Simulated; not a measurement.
# O14Ba4Cu6Pr2, r2SCAN +U: a self-consistent calculation at fixed positions

Program: an electronic-structure code (development build), plane waves with its own PAW datasets. The cell is strained, with displaced atoms. It was generated, and needn't be a real material.

## Input

Lengths are in Å, energies in eV and positions fractional. Keys for the starting density, mixing and convergence are left out.

```yaml
crystal:
  lattice:
    - [7.496259, 0.00018, 0.006803]
    - [9.1e-05, 3.829112, -0.00757]
    - [3.758447, -0.022489, 11.333978]
  atoms:
    - { symbol: O, position: [0.428966, 0.936361, 0.152442], spin: 0.0 }
    - { symbol: O, position: [0.943831, 0.989783, 0.147336], spin: 0.0 }
    - { symbol: O, position: [0.066844, 0.951051, 0.862822], spin: 0.0 }
    - { symbol: O, position: [0.580001, 0.02921, 0.843661], spin: 0.0 }
    - { symbol: O, position: [0.096119, 0.038823, 0.385607], spin: 0.0 }
    - { symbol: O, position: [0.547683, 0.008851, 0.36203], spin: 0.0 }
    - { symbol: O, position: [0.438993, 0.997457, 0.636418], spin: 0.0 }
    - { symbol: O, position: [0.919368, 0.031597, 0.629328], spin: 0.0 }
    - { symbol: Ba, position: [0.170027, 0.514966, 0.171148], spin: 0.0 }
    - { symbol: Ba, position: [0.644032, 0.547211, 0.20058], spin: 0.0 }
    - { symbol: Ba, position: [0.32987, 0.485704, 0.822533], spin: 0.0 }
    - { symbol: Ba, position: [0.838598, 0.537966, 0.815545], spin: 0.0 }
    - { symbol: Cu, position: [0.008778, 0.013965, 0.002227], spin: 1.0 }
    - { symbol: Cu, position: [0.516622, 0.998683, 0.994093], spin: -1.0 }
    - { symbol: O, position: [0.003524, 0.552497, 0.979139], spin: 0.0 }
    - { symbol: O, position: [0.501844, 0.514143, 0.001428], spin: 0.0 }
    - { symbol: Pr, position: [0.012838, 0.469334, 0.495294], spin: 2.0 }
    - { symbol: Pr, position: [0.503698, 0.495409, 0.492372], spin: -2.0 }
    - { symbol: O, position: [0.331621, 0.474386, 0.341621], spin: 0.0 }
    - { symbol: O, position: [0.809513, 0.469532, 0.358488], spin: 0.0 }
    - { symbol: O, position: [0.179359, 0.525451, 0.628299], spin: 0.0 }
    - { symbol: O, position: [0.691526, 0.50292, 0.634712], spin: 0.0 }
    - { symbol: Cu, position: [0.333686, 0.002415, 0.352638], spin: 1.0 }
    - { symbol: Cu, position: [0.809323, 0.988947, 0.346445], spin: -1.0 }
    - { symbol: Cu, position: [0.17163, 0.005407, 0.659774], spin: 1.0 }
    - { symbol: Cu, position: [0.678108, 0.977699, 0.645029], spin: -1.0 }
kpoints:
  mp_grid: { grid: [3, 5, 2], shift: [0.5, 0.0, 0.0] }
magnetization:
  spin_polarized: true
scf:
  occupations: { method: fermi_dirac }
hamiltonian:
  pseudopotentials: { kind: paw }
  xc: r2scan
  hubbard:
    projectors: all-electron-ortho-atomic
    sites:
      - { species: Cu, l: d, u_eff: 5.61 }
      - { species: Pr, l: f, u_eff: 7.29 }
basis:
  ecutwfc: 500
```

## Result

- Free energy: -85502.7907 eV per cell, -3288.5689 eV per atom (its zero depends on the PAW datasets)
- Energy extrapolated to zero smearing: -85502.7227 eV per cell
- Valence electrons: 264
- k-points at the start of the run: 16
- Spin: collinear

Electrons near each atom are the smooth valence density's integral over a sphere (radii in Å: O 0.95, Ba 1.40, Cu 1.40, Pr 1.40). The spheres may overlap, only waves up to 11 Å⁻¹ are summed, and the values aren't ionic charges. The spin moments are the program's own, from other spheres that don't overlap.

| Atom | Electrons | Spin moment, μB |
|---|---|---|
| O 1 | 5.73 | 0.00 |
| O 2 | 5.82 | -0.03 |
| O 3 | 5.87 | -0.15 |
| O 4 | 5.76 | -0.02 |
| O 5 | 5.89 | -0.04 |
| O 6 | 5.98 | -0.04 |
| O 7 | 5.78 | 0.05 |
| O 8 | 5.83 | 0.03 |
| Ba 9 | 7.48 | 0.00 |
| Ba 10 | 7.58 | 0.00 |
| Ba 11 | 7.47 | 0.00 |
| Ba 12 | 7.50 | 0.00 |
| Cu 13 | 21.02 | 0.23 |
| Cu 14 | 20.02 | 0.01 |
| O 15 | 5.67 | -0.12 |
| O 16 | 5.65 | -0.01 |
| Pr 17 | 10.71 | 1.83 |
| Pr 18 | 10.50 | -1.90 |
| O 19 | 5.81 | 0.07 |
| O 20 | 5.80 | -0.09 |
| O 21 | 5.79 | 0.12 |
| O 22 | 5.77 | -0.06 |
| Cu 23 | 20.76 | 0.45 |
| Cu 24 | 19.13 | -0.44 |
| Cu 25 | 19.11 | 0.61 |
| Cu 26 | 19.89 | -0.58 |

Long-wave Fourier components of the smooth valence density, as the integral over the cell of the density times exp(-iG·r), in electrons:

| h k l | d, Å | Re | Im |
|---|---|---|---|
| 0 0 1 | 11.331 | -20.5 | -0.37 |
| 1 0 1 | 7.121 | 2.10 | 4.07 |
| 1 0 0 | 7.113 | -3.47 | 0.39 |
| 0 0 2 | 5.665 | 11.5 | 4.14 |
| 1 0 2 | 5.326 | 3.89 | -5.03 |
| 1 0 -1 | 5.316 | 3.55 | -7.20 |
| 1 0 3 | 3.882 | -10.4 | 1.59 |
| 1 0 -2 | 3.875 | 3.17 | 3.87 |
| 0 1 0 | 3.829 | 69.8 | 3.99 |
| 0 0 3 | 3.777 | 81.8 | 3.56 |
| 2 0 1 | 3.748 | 90.4 | -3.67 |
| 0 1 -1 | 3.632 | 3.20 | 4.30 |
| 0 1 1 | 3.623 | 1.67 | 6.98 |
| 2 0 2 | 3.560 | 26.3 | -7.02 |

This state isn't known to be the ground state. An open f shell has many self-consistent states, and a run often ends in a higher one.
